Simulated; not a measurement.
# Ba2O2Br2, PBE with spin-orbit coupling: a self-consistent calculation at fixed positions

Program: an electronic-structure code (development build), plane waves with its own PAW datasets. The cell is a known structure type with other elements put in, at an estimated volume. It was generated, and needn't be a real material.

## Input

Lengths are in Å, energies in eV and positions fractional. Keys for the starting density, mixing and convergence are left out.

```yaml
crystal:
  lattice:
    - [4.331651, 0.0, 0.0]
    - [0.0, 3.878405, 0.0]
    - [0.0, 0.0, 9.667327]
  atoms:
    - { symbol: Ba, position: [0.25, 0.25, 0.104] }
    - { symbol: Ba, position: [0.75, 0.75, 0.896] }
    - { symbol: O, position: [0.25, 0.75, 0.963] }
    - { symbol: O, position: [0.75, 0.25, 0.037] }
    - { symbol: Br, position: [0.25, 0.75, 0.328] }
    - { symbol: Br, position: [0.75, 0.25, 0.672] }
kpoints:
  mp_grid: { grid: [4, 5, 2], shift: [0.0, 0.5, 0.5] }
magnetization:
  noncollinear: true
  spin_orbit: true
scf:
  occupations: { method: fermi_dirac }
hamiltonian:
  pseudopotentials: { kind: paw_fr }
  xc: pbe
basis:
  ecutwfc: 420
```

## Result

- Free energy: -18612.2270 eV per cell, -3102.0378 eV per atom (its zero depends on the PAW datasets)
- Energy extrapolated to zero smearing: -18612.0943 eV per cell
- Valence electrons: 46
- k-points at the start of the run: 9
- Spin: spinor wavefunctions, with every site's spin moment under 0.01 μB

Electrons near each atom are the smooth valence density's integral over a sphere (radii in Å: Ba 1.40, O 0.95, Br 1.40). The spheres may overlap, only waves up to 11 Å⁻¹ are summed, and the values aren't ionic charges.

| Atom | Electrons |
|---|---|
| Ba 1 | 7.73 |
| Ba 2 | 7.73 |
| O 3 | 5.69 |
| O 4 | 5.69 |
| Br 5 | 6.03 |
| Br 6 | 6.03 |

Long-wave Fourier components of the smooth valence density, as its integral over the cell times exp(-iG·r), in electrons:

| h k l | d, Å | Re | Im |
|---|---|---|---|
| 0 0 1 | 9.667 | 19.3 | 0.00 |
| 0 0 2 | 4.834 | 7.54 | 0.00 |
| 1 0 1 | 3.953 | -11.5 | 0.00 |
| 1 0 -1 | 3.953 | 11.5 | 0.00 |
| 0 1 1 | 3.599 | -1.25 | 0.00 |
| 0 1 -1 | 3.599 | 1.25 | 0.00 |
| 1 0 2 | 3.226 | 1.84 | 0.00 |
| 1 0 -2 | 3.226 | -1.84 | 0.00 |
| 0 0 3 | 3.222 | 10.7 | 0.00 |
| 0 1 2 | 3.025 | -15.7 | 0.00 |
| 0 1 -2 | 3.025 | 15.7 | 0.00 |
| 1 1 0 | 2.889 | 7.66 | 0.00 |
| 1 -1 0 | 2.889 | -7.66 | 0.00 |
| 1 1 1 | 2.768 | 1.44 | 0.00 |

This state isn't known to be the ground state.
